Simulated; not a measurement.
# Am4, PBE0: a self-consistent calculation at fixed positions

Program: an electronic-structure code (development build), plane waves with its own PAW datasets. The cell matches entry 9008524 of the Crystallography Open Database, at 1.034 times its volume per atom.

## Input

Lengths are in Å, energies in eV and positions fractional. Keys for the starting density, mixing and convergence are left out.

```yaml
crystal:
  lattice:
    - [1.756288, 3.041978, 0.0]
    - [-1.756288, 3.041978, 0.0]
    - [0.0, 0.0, 11.374923]
  atoms:
    - { symbol: Am, position: [0.0, 0.0, 0.0], spin: 6.0 }
    - { symbol: Am, position: [0.0, 0.0, 0.5], spin: -6.0 }
    - { symbol: Am, position: [0.33333, 0.33334, 0.75], spin: 6.0 }
    - { symbol: Am, position: [0.66666, 0.66667, 0.25], spin: -6.0 }
kpoints:
  mp_grid: { grid: [6, 6, 2], shift: [0, 0, 0] }
magnetization:
  spin_polarized: true
scf:
  occupations: { method: fermi_dirac, width: 0.0137 }
hamiltonian:
  pseudopotentials: { kind: paw }
  xc: pbe0
basis:
  ecutwfc: 420
```

## Result

- Free energy: -62436.7147 eV per cell, -15609.1787 eV per atom (its zero depends on the PAW datasets)
- Energy extrapolated to zero smearing: -62436.7143 eV per cell
- Valence electrons: 68
- k-points at the start of the run: 14
- Spin: collinear
- Total spin moment of the cell: about 0.2 μB

Electrons near each atom are the smooth valence density's integral over a sphere (radii in Å: Am 1.40). The spheres may overlap, only waves up to 11 Å⁻¹ are summed, and the values aren't ionic charges. The spin moments are the program's own, from other spheres that don't overlap.

| Atom | Electrons | Spin moment, μB |
|---|---|---|
| Am 1 | 14.57 | 7.06 |
| Am 2 | 14.57 | -7.01 |
| Am 3 | 14.57 | 7.03 |
| Am 4 | 14.56 | -6.98 |

Long-wave Fourier components of the smooth valence density, as the integral over the cell of the density times exp(-iG·r), in electrons:

| h k l | d, Å | Re | Im |
|---|---|---|---|
| 0 0 2 | 5.688 | -0.01 | -0.07 |
| 0 1 0 | 3.042 | 8.85 | -0.02 |
| 1 0 0 | 3.042 | 8.85 | -0.02 |
| 1 1 0 | 3.042 | 8.85 | 0.02 |
| 0 1 1 | 2.939 | 14.7 | -0.03 |
| 0 1 -1 | 2.939 | -14.7 | -0.04 |
| 1 0 1 | 2.939 | 14.7 | -0.03 |
| 1 0 -1 | 2.939 | -14.7 | -0.04 |
| 1 1 1 | 2.939 | -14.7 | 0.04 |
| 1 1 -1 | 2.939 | 14.7 | 0.03 |
| 0 0 4 | 2.844 | 32.7 | 0.00 |
| 0 1 2 | 2.682 | 22.9 | 0.02 |
| 0 1 -2 | 2.682 | 22.9 | -0.02 |
| 1 0 2 | 2.682 | 22.9 | 0.02 |

This state isn't known to be the ground state. An open f shell has many self-consistent states, and a run often ends in a higher one.
